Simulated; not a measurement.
# Au6Mo2, a composed functional: a self-consistent calculation at fixed positions

Program: an electronic-structure code (development build), plane waves with its own PAW datasets. The cell is a known structure type with other elements put in, then strained and with its atoms displaced. It was generated, and needn't be a real material.

## Input

Lengths are in Å, energies in eV and positions fractional. Keys for the starting density, mixing and convergence are left out.

```yaml
crystal:
  lattice:
    - [2.929043, 5.097323, 0.010304]
    - [-2.939401, 5.103303, -0.003403]
    - [0.010954, 0.003184, 4.672481]
  atoms:
    - { symbol: Au, position: [0.850981, 0.807883, 0.29852] }
    - { symbol: Au, position: [0.123603, 0.641024, 0.807554] }
    - { symbol: Au, position: [0.358737, 0.78867, 0.282927] }
    - { symbol: Au, position: [0.201175, 0.156482, 0.791034] }
    - { symbol: Au, position: [0.821918, 0.364684, 0.238705] }
    - { symbol: Au, position: [0.683834, 0.139946, 0.696122] }
    - { symbol: Mo, position: [0.373273, 0.289694, 0.233155] }
    - { symbol: Mo, position: [0.620852, 0.716913, 0.720629] }
kpoints:
  mp_grid: { grid: [4, 4, 4], shift: [0.5, 0.0, 0.5] }
magnetization:
  spin_polarized: false
scf:
  occupations: { method: fermi_dirac }
  lower_state_search: "off"
hamiltonian:
  pseudopotentials: { kind: paw }
  xc:
    exchange: { pbe: { weight: 1.0, kappa: 0.789, mu: 0.1055 } }
    correlation: pbe
basis:
  ecutwfc: 420
```

## Result

- Free energy: -87511.8737 eV per cell, -10938.9842 eV per atom (its zero depends on the PAW datasets)
- Energy extrapolated to zero smearing: -87511.7420 eV per cell
- Valence electrons: 142
- k-points at the start of the run: 32
- Spin: not polarised

Electrons near each atom are the smooth valence density's integral over a sphere (radii in Å: Au 1.40, Mo 1.40). The spheres may overlap, only waves up to 11 Å⁻¹ are summed, and the values aren't ionic charges.

| Atom | Electrons |
|---|---|
| Au 1 | 18.11 |
| Au 2 | 17.98 |
| Au 3 | 18.01 |
| Au 4 | 18.02 |
| Au 5 | 17.92 |
| Au 6 | 18.02 |
| Mo 7 | 12.44 |
| Mo 8 | 12.62 |

Long-wave Fourier components of the smooth valence density, as its integral over the cell times exp(-iG·r), in electrons:

| h k l | d, Å | Re | Im |
|---|---|---|---|
| 1 1 0 | 5.100 | -5.89 | 3.68 |
| 0 1 0 | 5.091 | 2.83 | 5.26 |
| 1 0 0 | 5.082 | 0.17 | 2.73 |
| 0 0 1 | 4.672 | -3.27 | -1.44 |
| 0 1 -1 | 3.448 | -14.3 | -13.9 |
| 1 0 1 | 3.448 | 15.4 | -10.0 |
| 1 1 1 | 3.448 | -12.8 | -8.92 |
| 1 1 -1 | 3.443 | 8.04 | 5.56 |
| 0 1 1 | 3.437 | 1.55 | 3.28 |
| 1 0 -1 | 3.432 | -2.74 | -14.7 |
| 1 2 0 | 2.945 | -7.19 | 2.55 |
| 2 1 0 | 2.939 | -10.3 | 12.9 |
| 1 -1 0 | 2.934 | -9.22 | -2.02 |
| 2 2 0 | 2.550 | -37.1 | -6.17 |

This state isn't known to be the ground state.
